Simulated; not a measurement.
# B2O6V2, a composed functional +U: a self-consistent calculation at fixed positions

Program: an electronic-structure code (development build), plane waves with its own PAW datasets. The cell matches entry 2310095 of the Crystallography Open Database, at 1.028 times its volume per atom.

## Input

Lengths are in Å, energies in eV and positions fractional. Keys for the starting density, mixing and convergence are left out.

```yaml
crystal:
  lattice:
    - [2.307895, 3.997387, 0.0]
    - [-2.307895, 3.997387, 0.0]
    - [0.0, -2.664925, 4.817994]
  atoms:
    - { symbol: B, position: [0.25, 0.25, 0.75] }
    - { symbol: B, position: [0.75, 0.75, 0.25] }
    - { symbol: O, position: [0.95, 0.25, 0.75] }
    - { symbol: O, position: [0.55, 0.95, 0.75] }
    - { symbol: O, position: [0.25, 0.55, 0.75] }
    - { symbol: O, position: [0.05, 0.75, 0.25] }
    - { symbol: O, position: [0.45, 0.05, 0.25] }
    - { symbol: O, position: [0.75, 0.45, 0.25] }
    - { symbol: V, position: [0.0, 0.0, 0.0] }
    - { symbol: V, position: [0.5, 0.5, 0.5] }
kpoints:
  mp_grid: { grid: [5, 5, 4], shift: [0.5, 0.5, 0.5] }
magnetization:
  spin_polarized: false
scf:
  occupations: { method: fermi_dirac, width: 0.0892 }
  lower_state_search: "off"
hamiltonian:
  pseudopotentials: { kind: paw }
  xc: { exchange: r2scan, correlation: pbesol }
  hubbard:
    projectors: all-electron-ortho-atomic
    sites: [{ species: V, l: d, u_eff: 3.27 }]
basis:
  ecutwfc: 500
```

## Result

- Free energy: -9577.8867 eV per cell, -957.7887 eV per atom (its zero depends on the PAW datasets)
- Energy extrapolated to zero smearing: -9577.7514 eV per cell
- Valence electrons: 68
- k-points at the start of the run: 30
- Spin: not polarised

Electrons near each atom are the smooth valence density's integral over a sphere (radii in Å: B 1.15, O 0.95, V 1.40). The spheres may overlap, only waves up to 11 Å⁻¹ are summed, and the values aren't ionic charges.

| Atom | Electrons |
|---|---|
| B 1 | 5.20 |
| B 2 | 5.20 |
| O 3 | 5.98 |
| O 4 | 5.98 |
| O 5 | 5.98 |
| O 6 | 5.98 |
| O 7 | 5.98 |
| O 8 | 5.98 |
| V 9 | 12.59 |
| V 10 | 12.59 |

Eigenvalues of the Hubbard occupation matrices (for one spin):

- V 9 3d: 0.09 0.20 0.20 0.55 0.55
- V 10 3d: 0.09 0.20 0.20 0.55 0.55

Long-wave Fourier components of the smooth valence density, as its integral over the cell times exp(-iG·r), in electrons:

| h k l | d, Å | Re | Im |
|---|---|---|---|
| 0 1 -1 | 3.498 | 11.5 | 0.00 |
| 1 1 0 | 3.498 | 11.5 | 0.00 |
| 1 0 -1 | 3.498 | 11.5 | 0.00 |
| 0 1 1 | 2.681 | 20.2 | 0.00 |
| 1 1 -2 | 2.681 | 20.2 | 0.00 |
| 1 0 1 | 2.681 | 20.2 | 0.00 |
| 0 0 2 | 2.409 | -10.7 | 0.00 |
| 1 2 -1 | 2.308 | 3.97 | 0.00 |
| 1 -1 0 | 2.308 | 3.97 | 0.00 |
| 2 1 -1 | 2.308 | 3.97 | 0.00 |
| 1 2 0 | 2.081 | -16.2 | 0.00 |
| 1 2 -2 | 2.081 | 16.2 | 0.00 |
| 1 -1 1 | 2.081 | -16.2 | 0.00 |
| 1 -1 -1 | 2.081 | 16.2 | 0.00 |

A later search on this cell and these settings reached a state 176 meV per atom lower, so the state above isn't the ground state.
